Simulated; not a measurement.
# O6Rb2KCr, a composed functional: a self-consistent calculation at fixed positions

Program: an electronic-structure code (development build), plane waves with its own PAW datasets. The cell is a known structure type with other elements put in, at an estimated volume. It was generated, and needn't be a real material.

## Input

Lengths are in Å, energies in eV and positions fractional. Keys for the starting density, mixing and convergence are left out.

```yaml
crystal:
  lattice:
    - [0.0, 4.29174616, 4.29174616]
    - [4.29174616, 0.0, 4.29174616]
    - [4.29174616, 4.29174616, 0.0]
  atoms:
    - { symbol: O, position: [0.78, 0.22, 0.22] }
    - { symbol: O, position: [0.22, 0.78, 0.22] }
    - { symbol: O, position: [0.22, 0.78, 0.78] }
    - { symbol: O, position: [0.78, 0.22, 0.78] }
    - { symbol: O, position: [0.22, 0.22, 0.78] }
    - { symbol: O, position: [0.78, 0.78, 0.22] }
    - { symbol: Rb, position: [0.25, 0.25, 0.25] }
    - { symbol: Rb, position: [0.75, 0.75, 0.75] }
    - { symbol: K, position: [0.5, 0.5, 0.5] }
    - { symbol: Cr, position: [0.0, 0.0, 0.0] }
kpoints:
  mp_grid: { grid: [4, 4, 4], shift: [0.0, 0.0, 0.0] }
magnetization:
  spin_polarized: false
scf:
  occupations: { method: methfessel_paxton, width: 0.2705 }
  lower_state_search: "off"
hamiltonian:
  pseudopotentials: { kind: paw }
  xc: { exchange: rpw86, correlation: pbe }
basis:
  ecutwfc: 420
```

## Result

- Free energy: -14999.3051 eV per cell, -1499.9305 eV per atom (its zero depends on the PAW datasets)
- Energy extrapolated to zero smearing: -14999.2828 eV per cell
- Valence electrons: 77
- k-points at the start of the run: 8
- Spin: not polarised

Electrons near each atom are the smooth valence density's integral over a sphere (radii in Å: O 0.95, Rb 1.40, K 1.40, Cr 1.40). The spheres may overlap, only waves up to 11 Å⁻¹ are summed, and the values aren't ionic charges.

| Atom | Electrons |
|---|---|
| O 1 | 5.47 |
| O 2 | 5.47 |
| O 3 | 5.47 |
| O 4 | 5.47 |
| O 5 | 5.47 |
| O 6 | 5.47 |
| Rb 7 | 7.47 |
| Rb 8 | 7.47 |
| K 9 | 8.11 |
| Cr 10 | 14.82 |

Long-wave Fourier components of the smooth valence density, as its integral over the cell times exp(-iG·r), in electrons:

| h k l | d, Å | Re | Im |
|---|---|---|---|
| 0 0 1 | 4.956 | 10.6 | 0.00 |
| 0 1 0 | 4.956 | 10.6 | 0.00 |
| 1 0 0 | 4.956 | 10.6 | 0.00 |
| 1 1 1 | 4.956 | 10.6 | 0.00 |
| 0 1 1 | 4.292 | 16.9 | 0.00 |
| 1 0 1 | 4.292 | 16.9 | 0.00 |
| 1 1 0 | 4.292 | 16.9 | 0.00 |
| 0 1 -1 | 3.035 | 15.1 | 0.00 |
| 1 0 -1 | 3.035 | 15.1 | 0.00 |
| 1 1 2 | 3.035 | 15.1 | 0.00 |
| 1 2 1 | 3.035 | 15.1 | 0.00 |
| 1 -1 0 | 3.035 | 15.1 | 0.00 |
| 2 1 1 | 3.035 | 15.1 | 0.00 |
| 0 1 2 | 2.588 | 2.55 | 0.00 |

This state isn't known to be the ground state.
